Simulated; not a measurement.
# NaZn4As3, r2SCAN: a self-consistent calculation at fixed positions

Program: an electronic-structure code (development build), plane waves with its own PAW datasets. The cell is a known structure type with other elements put in, at an estimated volume, with no exact symmetry. It was generated, and needn't be a real material.

## Input

Lengths are in Å, energies in eV and positions fractional. Keys for the starting density, mixing and convergence are left out.

```yaml
crystal:
  lattice:
    - [1.99282978, 3.61289432, -0.04804548]
    - [-2.03925173, 3.6396958, -0.07882237]
    - [0.09632782, -2.60995572, 11.37695692]
  atoms:
    - { symbol: Na, position: [0.502125, 0.503236, 0.499294] }
    - { symbol: Zn, position: [0.095904, 0.097005, 0.278908] }
    - { symbol: Zn, position: [0.918979, 0.900119, 0.724241] }
    - { symbol: Zn, position: [0.296926, 0.302975, 0.899797] }
    - { symbol: Zn, position: [0.704731, 0.687094, 0.097503] }
    - { symbol: As, position: [0.224657, 0.213685, 0.676936] }
    - { symbol: As, position: [0.771602, 0.783511, 0.321343] }
    - { symbol: As, position: [0.997814, 0.984807, 0.003778] }
kpoints:
  mp_grid: { grid: [5, 5, 2], shift: [0.5, 0.0, 0.0] }
magnetization:
  spin_polarized: false
scf:
  occupations: { method: fermi_dirac }
  lower_state_search: "off"
hamiltonian:
  pseudopotentials: { kind: paw }
  xc: r2scan
basis:
  ecutwfc: 500
```

## Result

- Free energy: -29387.7894 eV per cell, -3673.4737 eV per atom (its zero depends on the PAW datasets)
- Energy extrapolated to zero smearing: -29387.7868 eV per cell
- Valence electrons: 102
- k-points at the start of the run: 26
- Spin: not polarised

Electrons near each atom are the smooth valence density's integral over a sphere (radii in Å: Na 1.40, Zn 1.40, As 1.40). The spheres may overlap, only waves up to 11 Å⁻¹ are summed, and the values aren't ionic charges.

| Atom | Electrons |
|---|---|
| Na 1 | 8.20 |
| Zn 2 | 11.37 |
| Zn 3 | 11.34 |
| Zn 4 | 11.16 |
| Zn 5 | 11.19 |
| As 6 | 14.29 |
| As 7 | 14.30 |
| As 8 | 14.22 |

Long-wave Fourier components of the smooth valence density, as its integral over the cell times exp(-iG·r), in electrons:

| h k l | d, Å | Re | Im |
|---|---|---|---|
| 0 0 1 | 11.329 | 7.99 | -0.26 |
| 0 0 2 | 5.664 | -8.38 | -0.22 |
| 0 0 3 | 3.776 | 30.8 | -0.97 |
| 1 1 -1 | 3.617 | 16.2 | 1.28 |
| 1 1 0 | 3.520 | -10.1 | -0.09 |
| 0 1 0 | 3.513 | 17.2 | 1.20 |
| 0 1 -1 | 3.488 | -10.8 | 0.88 |
| 1 0 0 | 3.485 | 17.5 | -0.39 |
| 1 0 -1 | 3.435 | -10.5 | 0.10 |
| 1 1 -2 | 3.376 | 30.0 | 1.85 |
| 0 1 1 | 3.236 | 26.0 | 1.08 |
| 1 0 1 | 3.235 | 29.0 | 0.81 |
| 0 1 -2 | 3.180 | -17.1 | 0.95 |
| 1 1 1 | 3.154 | -15.2 | 1.71 |

This state isn't known to be the ground state.
